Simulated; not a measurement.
# Mo2O8Cl2Fe2, r2SCAN: a self-consistent calculation at fixed positions

Program: an electronic-structure code (development build), plane waves with its own PAW datasets. The cell matches entry 1530888 of the Crystallography Open Database, at 1.031 times its volume per atom.

## Input

Lengths are in Å, energies in eV and positions fractional. Keys for the starting density, mixing and convergence are left out.

```yaml
crystal:
  lattice:
    - [6.75387022, 0.0, 0.0]
    - [0.0, 6.75387022, 0.0]
    - [0.0, 0.0, 5.14120172]
  atoms:
    - { symbol: Mo, position: [0.75, 0.25, 0.0] }
    - { symbol: Mo, position: [0.25, 0.75, 0.0] }
    - { symbol: O, position: [0.25, 0.9608, 0.2067] }
    - { symbol: O, position: [0.5392, 0.25, 0.2067] }
    - { symbol: O, position: [0.25, 0.5392, 0.2067] }
    - { symbol: O, position: [0.9608, 0.25, 0.2067] }
    - { symbol: O, position: [0.75, 0.0392, 0.7933] }
    - { symbol: O, position: [0.0392, 0.75, 0.7933] }
    - { symbol: O, position: [0.75, 0.4608, 0.7933] }
    - { symbol: O, position: [0.4608, 0.75, 0.7933] }
    - { symbol: Cl, position: [0.25, 0.25, 0.7091] }
    - { symbol: Cl, position: [0.75, 0.75, 0.2909] }
    - { symbol: Fe, position: [0.25, 0.25, 0.2704] }
    - { symbol: Fe, position: [0.75, 0.75, 0.7296] }
kpoints:
  mp_grid: { grid: [3, 3, 4], shift: [0.5, 0.5, 0.5] }
magnetization:
  spin_polarized: false
scf:
  occupations: { method: fermi_dirac }
  lower_state_search: "off"
hamiltonian:
  pseudopotentials: { kind: paw }
  xc: r2scan
basis:
  ecutwfc: 500
```

## Result

- Free energy: -25622.0147 eV per cell, -1830.1439 eV per atom (its zero depends on the PAW datasets)
- Energy extrapolated to zero smearing: -25621.8038 eV per cell
- Valence electrons: 122
- k-points at the start of the run: 6
- Spin: not polarised

Electrons near each atom are the smooth valence density's integral over a sphere (radii in Å: Mo 1.40, O 0.95, Cl 1.28, Fe 1.40). The spheres may overlap, only waves up to 11 Å⁻¹ are summed, and the values aren't ionic charges.

| Atom | Electrons |
|---|---|
| Mo 1 | 14.20 |
| Mo 2 | 14.20 |
| O 3 | 5.74 |
| O 4 | 5.74 |
| O 5 | 5.74 |
| O 6 | 5.74 |
| O 7 | 5.74 |
| O 8 | 5.74 |
| O 9 | 5.74 |
| O 10 | 5.74 |
| Cl 11 | 6.18 |
| Cl 12 | 6.18 |
| Fe 13 | 15.77 |
| Fe 14 | 15.77 |

Long-wave Fourier components of the smooth valence density, as its integral over the cell times exp(-iG·r), in electrons:

| h k l | d, Å | Re | Im |
|---|---|---|---|
| 0 0 1 | 5.141 | 26.7 | 0.00 |
| 1 1 0 | 4.776 | -6.29 | 0.00 |
| 1 -1 0 | 4.776 | 6.29 | 0.00 |
| 0 1 1 | 4.091 | -31.2 | 0.00 |
| 0 1 -1 | 4.091 | 31.2 | 0.00 |
| 1 0 1 | 4.091 | -31.2 | 0.00 |
| 1 0 -1 | 4.091 | 31.2 | 0.00 |
| 1 1 1 | 3.499 | 24.9 | 0.00 |
| 1 1 -1 | 3.499 | 24.9 | 0.00 |
| 1 -1 1 | 3.499 | -24.9 | 0.00 |
| 1 -1 -1 | 3.499 | -24.9 | 0.00 |
| 0 2 0 | 3.377 | -50.5 | 0.00 |
| 2 0 0 | 3.377 | -50.5 | 0.00 |
| 0 2 1 | 2.822 | -10.0 | 0.00 |

This state isn't known to be the ground state.
